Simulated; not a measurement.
# Br4, PBE: a self-consistent calculation at fixed positions

Program: an electronic-structure code (development build), plane waves with its own PAW datasets. The cell is a known structure type with other elements put in, at an estimated volume. It was generated, and needn't be a real material.

## Input

Lengths are in Å, energies in eV and positions fractional. Keys for the starting density, mixing and convergence are left out.

```yaml
crystal:
  lattice:
    - [3.324951, 2.396718, 0.0]
    - [3.324951, -2.396718, 0.0]
    - [0.0, 0.0, -8.62472]
  atoms:
    - { symbol: Br, position: [0.1219, 0.8781, 0.8994] }
    - { symbol: Br, position: [0.3781, 0.6219, 0.3994] }
    - { symbol: Br, position: [0.8781, 0.1219, 0.1006] }
    - { symbol: Br, position: [0.6219, 0.3781, 0.6006] }
kpoints:
  mp_grid: { grid: [5, 5, 2], shift: [0.5, 0.5, 0.5] }
magnetization:
  spin_polarized: false
scf:
  occupations: { method: gaussian, width: 0.0354 }
  lower_state_search: "off"
hamiltonian:
  pseudopotentials: { kind: paw }
  xc: pbe
basis:
  ecutwfc: 420
```

## Result

- Free energy: -11131.4635 eV per cell, -2782.8659 eV per atom (its zero depends on the PAW datasets)
- Energy extrapolated to zero smearing: -11131.4635 eV per cell
- Valence electrons: 28
- k-points at the start of the run: 9
- Spin: not polarised

Electrons near each atom are the smooth valence density's integral over a sphere (radii in Å: Br 1.40). The spheres may overlap, only waves up to 11 Å⁻¹ are summed, and the values aren't ionic charges.

| Atom | Electrons |
|---|---|
| Br 1 | 6.26 |
| Br 2 | 6.26 |
| Br 3 | 6.26 |
| Br 4 | 6.26 |

Long-wave Fourier components of the smooth valence density, as its integral over the cell times exp(-iG·r), in electrons:

| h k l | d, Å | Re | Im |
|---|---|---|---|
| 0 0 2 | 4.312 | 5.46 | 0.00 |
| 0 1 1 | 3.545 | 8.32 | 0.00 |
| 0 1 -1 | 3.545 | 8.32 | 0.00 |
| 1 0 1 | 3.545 | 8.32 | 0.00 |
| 1 0 -1 | 3.545 | 8.32 | 0.00 |
| 1 1 0 | 3.325 | 12.9 | 0.00 |
| 0 1 2 | 2.888 | -6.93 | 0.00 |
| 0 1 -2 | 2.888 | 6.93 | 0.00 |
| 1 0 2 | 2.888 | 6.93 | 0.00 |
| 1 0 -2 | 2.888 | -6.93 | 0.00 |
| 1 1 2 | 2.633 | 2.66 | 0.00 |
| 1 1 -2 | 2.633 | 2.66 | 0.00 |
| 1 -1 0 | 2.397 | 0.43 | 0.00 |
| 0 1 3 | 2.312 | -1.75 | 0.00 |

This state isn't known to be the ground state.
